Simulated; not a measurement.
# B2Er2Al3, a composed functional: a self-consistent calculation at fixed positions

Program: an electronic-structure code (development build), plane waves with its own PAW datasets. The cell is a known structure type with other elements put in, at an estimated volume. It was generated, and needn't be a real material.

## Input

Lengths are in Å, energies in eV and positions fractional. Keys for the starting density, mixing and convergence are left out.

```yaml
crystal:
  lattice:
    - [0.0, 3.800794, 0.0]
    - [4.785906, -1.900397, 0.0]
    - [1.188956, 0.0, -6.093943]
  atoms:
    - { symbol: B, position: [0.0934, 0.1868, 0.3604] }
    - { symbol: B, position: [0.9066, 0.8132, 0.6396] }
    - { symbol: Er, position: [0.61948, 0.23896, 0.67799] }
    - { symbol: Er, position: [0.38052, 0.76104, 0.32201] }
    - { symbol: Al, position: [0.0, 0.0, 0.0] }
    - { symbol: Al, position: [0.3055, 0.611, 0.8662] }
    - { symbol: Al, position: [0.6945, 0.389, 0.1338] }
kpoints:
  mp_grid: { grid: [5, 4, 3], shift: [0.5, 0.0, 0.5] }
magnetization:
  spin_polarized: false
scf:
  occupations: { method: fermi_dirac }
  lower_state_search: "off"
hamiltonian:
  pseudopotentials: { kind: paw }
  xc:
    exchange: { pbe: { weight: 1.0, kappa: 1.249, mu: 0.118 } }
    correlation: lyp
basis:
  ecutwfc: 420
```

## Result

- Free energy: -25762.3145 eV per cell, -3680.3306 eV per atom (its zero depends on the PAW datasets)
- Energy extrapolated to zero smearing: -25761.7898 eV per cell
- Valence electrons: 59
- k-points at the start of the run: 31
- Spin: not polarised

Electrons near each atom are the smooth valence density's integral over a sphere (radii in Å: B 1.15, Er 1.40, Al 1.40). The spheres may overlap, only waves up to 11 Å⁻¹ are summed, and the values aren't ionic charges.

| Atom | Electrons |
|---|---|
| B 1 | 2.53 |
| B 2 | 2.53 |
| Er 3 | 20.17 |
| Er 4 | 20.17 |
| Al 5 | 2.27 |
| Al 6 | 2.29 |
| Al 7 | 2.29 |

Long-wave Fourier components of the smooth valence density, as its integral over the cell times exp(-iG·r), in electrons:

| h k l | d, Å | Re | Im |
|---|---|---|---|
| 0 0 1 | 6.094 | -15.4 | 0.00 |
| 0 1 0 | 4.697 | 3.39 | 0.00 |
| 0 1 1 | 4.122 | 24.8 | 0.00 |
| 1 0 0 | 3.523 | -20.2 | 0.00 |
| 1 -1 0 | 3.523 | -20.2 | 0.00 |
| 0 1 -1 | 3.417 | -26.9 | 0.00 |
| 1 0 1 | 3.150 | -10.5 | 0.00 |
| 1 -1 -1 | 3.150 | -10.5 | 0.00 |
| 0 0 2 | 3.047 | -18.3 | 0.00 |
| 1 0 -1 | 2.959 | 26.2 | 0.00 |
| 1 -1 1 | 2.959 | 26.2 | 0.00 |
| 0 1 2 | 2.814 | -20.9 | 0.00 |
| 1 1 0 | 2.417 | 15.4 | 0.00 |
| 1 -2 0 | 2.417 | 15.4 | 0.00 |

This state isn't known to be the ground state.
